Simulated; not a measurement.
# Pr2F2O2, a composed functional +U: a self-consistent calculation at fixed positions

Program: an electronic-structure code (development build), plane waves with its own PAW datasets. The cell is a known structure type with other elements put in, at an estimated volume. It was generated, and needn't be a real material.

## Input

Lengths are in Å, energies in eV and positions fractional. Keys for the starting density, mixing and convergence are left out.

```yaml
crystal:
  lattice:
    - [2.00684668, 3.4759597, 0.0]
    - [-2.00684668, 3.4759597, 0.0]
    - [0.0, -2.3173068, 6.67463576]
  atoms:
    - { symbol: Pr, position: [0.24216, 0.24216, 0.72648] }
    - { symbol: Pr, position: [0.75784, 0.75784, 0.27352] }
    - { symbol: F, position: [0.36998, 0.36998, 0.10994] }
    - { symbol: F, position: [0.63002, 0.63002, 0.89006] }
    - { symbol: O, position: [0.12227, 0.12227, 0.36681] }
    - { symbol: O, position: [0.87773, 0.87773, 0.63319] }
kpoints:
  mp_grid: { grid: [5, 5, 3], shift: [0.5, 0.5, 0.5] }
magnetization:
  spin_polarized: false
scf:
  occupations: { method: fermi_dirac }
hamiltonian:
  pseudopotentials: { kind: paw }
  xc:
    exchange: { pbe: { weight: 1.0, kappa: 0.478, mu: 0.1857 } }
    correlation: pbe
  hubbard:
    projectors: all-electron-ortho-atomic
    sites: [{ species: Pr, l: f, u_eff: 3.84 }]
basis:
  ecutwfc: 420
```

## Result

- Free energy: -16519.5776 eV per cell, -2753.2629 eV per atom (its zero depends on the PAW datasets)
- Energy extrapolated to zero smearing: -16519.5776 eV per cell
- Valence electrons: 52
- k-points at the start of the run: 24
- Spin: not polarised

Electrons near each atom are the smooth valence density's integral over a sphere (radii in Å: Pr 1.40, F 0.96, O 0.95). The spheres may overlap, only waves up to 11 Å⁻¹ are summed, and the values aren't ionic charges.

| Atom | Electrons |
|---|---|
| Pr 1 | 10.36 |
| Pr 2 | 10.36 |
| F 3 | 6.71 |
| F 4 | 6.71 |
| O 5 | 5.67 |
| O 6 | 5.67 |

Eigenvalues of the Hubbard occupation matrices (for one spin):

- Pr 1 4f: 0.01 0.01 0.01 0.02 0.02 0.04 0.99
- Pr 2 4f: 0.01 0.01 0.01 0.02 0.02 0.04 0.99

Long-wave Fourier components of the smooth valence density, as its integral over the cell times exp(-iG·r), in electrons:

| h k l | d, Å | Re | Im |
|---|---|---|---|
| 0 0 1 | 6.675 | -0.53 | 0.00 |
| 1 0 0 | 3.425 | -0.21 | 0.00 |
| 0 1 0 | 3.425 | -0.21 | 0.00 |
| 1 1 -1 | 3.425 | -0.22 | 0.00 |
| 0 0 2 | 3.337 | -11.1 | 0.00 |
| 1 0 -1 | 3.284 | -13.0 | 0.00 |
| 0 1 -1 | 3.284 | -13.0 | 0.00 |
| 1 1 0 | 3.284 | -13.0 | 0.00 |
| 1 0 1 | 2.855 | -9.22 | 0.00 |
| 1 1 -2 | 2.855 | -9.21 | 0.00 |
| 0 1 1 | 2.855 | -9.22 | 0.00 |
| 0 1 -2 | 2.625 | 1.88 | 0.00 |
| 1 0 -2 | 2.625 | 1.88 | 0.00 |
| 1 1 1 | 2.625 | 1.89 | 0.00 |

This state isn't known to be the ground state.
